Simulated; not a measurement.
# UN, r2SCAN: a self-consistent calculation at fixed positions

Program: an electronic-structure code (development build), plane waves with its own PAW datasets. The cell matches entry 1537957 of the Crystallography Open Database, at 1.001 times its volume per atom.

## Input

Lengths are in Å, energies in eV and positions fractional. Keys for the starting density, mixing and convergence are left out.

```yaml
crystal:
  lattice:
    - [0.0, 2.445898, 2.445898]
    - [2.445898, 0.0, 2.445898]
    - [2.445898, 2.445898, 0.0]
  atoms:
    - { symbol: U, position: [0.0, 0.0, 0.0] }
    - { symbol: "N", position: [0.5, 0.5, 0.5] }
kpoints:
  mp_grid: { grid: [6, 6, 6], shift: [0.0, 0.0, 0.0] }
magnetization:
  spin_polarized: false
scf:
  occupations: { method: fermi_dirac }
  lower_state_search: standard
hamiltonian:
  pseudopotentials: { kind: paw }
  xc: r2scan
basis:
  ecutwfc: 500
```

## Result

- Free energy: -14486.6710 eV per cell, -7243.3355 eV per atom (its zero depends on the PAW datasets)
- Energy extrapolated to zero smearing: -14486.5903 eV per cell
- Valence electrons: 19
- k-points at the start of the run: 16
- Spin: not polarised

Electrons near each atom are the smooth valence density's integral over a sphere (radii in Å: U 1.40, N 1.02). The spheres may overlap, only waves up to 11 Å⁻¹ are summed, and the values aren't ionic charges.

| Atom | Electrons |
|---|---|
| U 1 | 11.01 |
| N 2 | 4.96 |

Long-wave Fourier components of the smooth valence density, as the integral over the cell of the density times exp(-iG·r), in electrons:

| h k l | d, Å | Re | Im |
|---|---|---|---|
| 0 0 1 | 2.824 | 1.58 | 0.00 |
| 0 1 0 | 2.824 | 1.58 | 0.00 |
| 1 0 0 | 2.824 | 1.58 | 0.00 |
| 1 1 1 | 2.824 | 1.58 | 0.00 |
| 0 1 1 | 2.446 | 6.34 | 0.00 |
| 1 0 1 | 2.446 | 6.34 | 0.00 |
| 1 1 0 | 2.446 | 6.34 | 0.00 |
| 0 1 -1 | 1.730 | 2.49 | 0.00 |
| 1 0 -1 | 1.730 | 2.49 | 0.00 |
| 1 1 2 | 1.730 | 2.49 | 0.00 |
| 1 2 1 | 1.730 | 2.49 | 0.00 |
| 1 -1 0 | 1.730 | 2.49 | 0.00 |
| 2 1 1 | 1.730 | 2.49 | 0.00 |
| 0 1 2 | 1.475 | -0.80 | 0.00 |

This state isn't known to be the ground state.
